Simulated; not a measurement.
# Mn2S4Cs4, PBE: a self-consistent calculation at fixed positions

Program: an electronic-structure code (development build), plane waves with its own PAW datasets. The cell is a known structure type with other elements put in, at an estimated volume. It was generated, and needn't be a real material.

## Input

Lengths are in Å, energies in eV and positions fractional. Keys for the starting density, mixing and convergence are left out.

```yaml
crystal:
  lattice:
    - [0.0, 0.0, 6.56647]
    - [7.455557, 0.0, 0.0]
    - [3.727778, 7.035574, -3.283235]
  atoms:
    - { symbol: Mn, position: [0.25, 0.0, 0.0] }
    - { symbol: Mn, position: [0.75, 0.0, 0.0] }
    - { symbol: S, position: [0.90209, 0.27841, 0.80418] }
    - { symbol: S, position: [0.09791, 0.72159, 0.19582] }
    - { symbol: S, position: [0.59791, 0.08259, 0.19582] }
    - { symbol: S, position: [0.40209, 0.91741, 0.80418] }
    - { symbol: Cs, position: [0.14886, 0.19093, 0.29772] }
    - { symbol: Cs, position: [0.85114, 0.80907, 0.70228] }
    - { symbol: Cs, position: [0.35114, 0.48865, 0.70228] }
    - { symbol: Cs, position: [0.64886, 0.51135, 0.29772] }
kpoints:
  mp_grid: { grid: [3, 3, 3], shift: [0.0, 0.0, 0.0] }
magnetization:
  spin_polarized: false
scf:
  occupations: { method: fermi_dirac }
  lower_state_search: "off"
hamiltonian:
  pseudopotentials: { kind: paw }
  xc: pbe
basis:
  ecutwfc: 420
```

## Result

- Free energy: -34093.8490 eV per cell, -3409.3849 eV per atom (its zero depends on the PAW datasets)
- Energy extrapolated to zero smearing: -34093.5892 eV per cell
- Valence electrons: 90
- k-points at the start of the run: 8
- Spin: not polarised

Electrons near each atom are the smooth valence density's integral over a sphere (radii in Å: Mn 1.40, S 1.32, Cs 1.40). The spheres may overlap, only waves up to 11 Å⁻¹ are summed, and the values aren't ionic charges.

| Atom | Electrons |
|---|---|
| Mn 1 | 14.09 |
| Mn 2 | 14.09 |
| S 3 | 5.22 |
| S 4 | 5.22 |
| S 5 | 5.22 |
| S 6 | 5.22 |
| Cs 7 | 6.69 |
| Cs 8 | 6.69 |
| Cs 9 | 6.69 |
| Cs 10 | 6.69 |

Long-wave Fourier components of the smooth valence density, as its integral over the cell times exp(-iG·r), in electrons:

| h k l | d, Å | Re | Im |
|---|---|---|---|
| 0 0 1 | 7.036 | 26.5 | 0.00 |
| 0 1 0 | 6.588 | 25.9 | 0.00 |
| 0 1 1 | 6.588 | 25.9 | 0.00 |
| 1 1 1 | 4.036 | -1.73 | 0.00 |
| 1 1 -1 | 4.036 | 1.73 | 0.00 |
| 1 -1 0 | 4.036 | 1.73 | 0.00 |
| 1 -1 -2 | 4.036 | -1.73 | 0.00 |
| 0 1 -1 | 3.970 | 31.2 | 0.00 |
| 0 1 2 | 3.970 | 31.2 | 0.00 |
| 0 2 1 | 3.728 | 6.39 | 0.00 |
| 0 0 2 | 3.518 | -1.14 | 0.00 |
| 0 2 0 | 3.294 | 20.8 | 0.00 |
| 0 2 2 | 3.294 | 20.8 | 0.00 |
| 2 0 -1 | 3.283 | 4.64 | 0.00 |

This state isn't known to be the ground state.
